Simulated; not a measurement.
# Mo2Al2B2, LDA: a self-consistent calculation at fixed positions

Program: an electronic-structure code (development build), plane waves with its own PAW datasets. The cell matches entry 1528606 of the Crystallography Open Database, at 1.013 times its volume per atom.

## Input

Lengths are in Å, energies in eV and positions fractional. Keys for the starting density, mixing and convergence are left out.

```yaml
crystal:
  lattice:
    - [3.225968, 0.0, 0.0]
    - [1.612984, -7.022909, 0.0]
    - [0.0, 0.0, -3.11549]
  atoms:
    - { symbol: Mo, position: [0.0891, 0.8218, 0.75] }
    - { symbol: Mo, position: [0.9109, 0.1782, 0.25] }
    - { symbol: Al, position: [0.304, 0.392, 0.75] }
    - { symbol: Al, position: [0.696, 0.608, 0.25] }
    - { symbol: B, position: [0.465, 0.07, 0.75] }
    - { symbol: B, position: [0.535, 0.93, 0.25] }
kpoints:
  mp_grid: { grid: [6, 3, 6], shift: [0.5, 0.0, 0.0] }
magnetization:
  spin_polarized: false
scf:
  occupations: { method: fermi_dirac, width: 0.0123 }
  lower_state_search: "off"
hamiltonian:
  pseudopotentials: { kind: paw }
  xc: lda
basis:
  ecutwfc: 420
```

## Result

- Free energy: -11013.8239 eV per cell, -1835.6373 eV per atom (its zero depends on the PAW datasets)
- Energy extrapolated to zero smearing: -11013.8234 eV per cell
- Valence electrons: 40
- k-points at the start of the run: 36
- Spin: not polarised

Electrons near each atom are the smooth valence density's integral over a sphere (radii in Å: Mo 1.40, Al 1.40, B 1.15). The spheres may overlap, only waves up to 11 Å⁻¹ are summed, and the values aren't ionic charges.

| Atom | Electrons |
|---|---|
| Mo 1 | 12.99 |
| Mo 2 | 12.99 |
| Al 3 | 2.51 |
| Al 4 | 2.51 |
| B 5 | 3.23 |
| B 6 | 3.23 |

Long-wave Fourier components of the smooth valence density, as its integral over the cell times exp(-iG·r), in electrons:

| h k l | d, Å | Re | Im |
|---|---|---|---|
| 0 1 0 | 7.023 | 12.0 | 0.00 |
| 0 2 0 | 3.511 | -8.60 | 0.00 |
| 1 0 0 | 3.144 | 10.5 | 0.00 |
| 1 1 0 | 3.144 | 10.5 | 0.00 |
| 0 1 1 | 2.848 | -11.5 | 0.00 |
| 0 1 -1 | 2.848 | 11.5 | 0.00 |
| 1 2 0 | 2.656 | -2.78 | 0.00 |
| 1 -1 0 | 2.656 | -2.78 | 0.00 |
| 0 3 0 | 2.341 | -10.4 | 0.00 |
| 0 2 1 | 2.330 | -7.52 | 0.00 |
| 0 2 -1 | 2.330 | 7.52 | 0.00 |
| 1 0 1 | 2.213 | 5.76 | 0.00 |
| 1 0 -1 | 2.213 | -5.76 | 0.00 |
| 1 1 1 | 2.213 | -5.76 | 0.00 |

This state isn't known to be the ground state.
